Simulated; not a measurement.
# Y2Rb2S4, BLYP: a self-consistent calculation at fixed positions

Program: an electronic-structure code (development build), plane waves with its own PAW datasets. The cell is strained, with displaced atoms. It was generated, and needn't be a real material.

## Input

Lengths are in Å, energies in eV and positions fractional. Keys for the starting density, mixing and convergence are left out.

```yaml
crystal:
  lattice:
    - [6.105035, 3.434171, 0.180896]
    - [-2.071974, 3.498191, -0.047591]
    - [2.249943, 1.165428, 7.571419]
  atoms:
    - { symbol: "Y", position: [0.976059, 0.509017, 0.478435] }
    - { symbol: "Y", position: [0.51945, 0.058272, 0.506855] }
    - { symbol: Rb, position: [0.004327, 0.020413, 0.01448] }
    - { symbol: Rb, position: [0.507786, 0.470537, 0.997068] }
    - { symbol: S, position: [0.287672, 0.494561, 0.681522] }
    - { symbol: S, position: [0.769302, 0.035449, 0.688436] }
    - { symbol: S, position: [0.239378, 0.956202, 0.33002] }
    - { symbol: S, position: [0.769725, 0.504359, 0.315216] }
kpoints:
  mp_grid: { grid: [3, 5, 3], shift: [0.5, 0.5, 0.0] }
magnetization:
  spin_polarized: false
scf:
  occupations: { method: fermi_dirac, width: 0.0155 }
  lower_state_search: "off"
hamiltonian:
  pseudopotentials: { kind: paw }
  xc: blyp
basis:
  ecutwfc: 420
```

## Result

- Free energy: -17921.9419 eV per cell, -2240.2427 eV per atom (its zero depends on the PAW datasets)
- Energy extrapolated to zero smearing: -17921.9419 eV per cell
- Valence electrons: 64
- k-points at the start of the run: 23
- Spin: not polarised

Electrons near each atom are the smooth valence density's integral over a sphere (radii in Å: Y 1.40, Rb 1.40, S 1.32). The spheres may overlap, only waves up to 11 Å⁻¹ are summed, and the values aren't ionic charges.

| Atom | Electrons |
|---|---|
| Y 1 | 9.13 |
| Y 2 | 8.95 |
| Rb 3 | 7.48 |
| Rb 4 | 7.48 |
| S 5 | 5.42 |
| S 6 | 5.48 |
| S 7 | 5.43 |
| S 8 | 5.65 |

Long-wave Fourier components of the smooth valence density, as the integral over the cell of the density times exp(-iG·r), in electrons:

| h k l | d, Å | Re | Im |
|---|---|---|---|
| 0 0 1 | 7.502 | -12.5 | -1.13 |
| 1 0 0 | 6.585 | 0.37 | 2.57 |
| 1 0 1 | 6.084 | -0.03 | -5.35 |
| 1 0 -1 | 4.278 | -0.15 | 1.75 |
| 0 1 0 | 4.064 | -0.68 | -3.72 |
| 1 0 2 | 3.877 | -0.47 | 3.28 |
| 0 0 2 | 3.751 | 13.5 | 0.86 |
| 0 1 -1 | 3.608 | -1.57 | -0.64 |
| 0 1 1 | 3.540 | 2.24 | 0.99 |
| 2 0 1 | 3.484 | 2.22 | -2.89 |
| 1 -1 0 | 3.479 | -2.62 | -3.48 |
| 1 1 0 | 3.438 | 0.85 | 2.13 |
| 1 -1 1 | 3.429 | 9.47 | 4.02 |
| 1 1 1 | 3.332 | 7.75 | -0.72 |

This state isn't known to be the ground state.
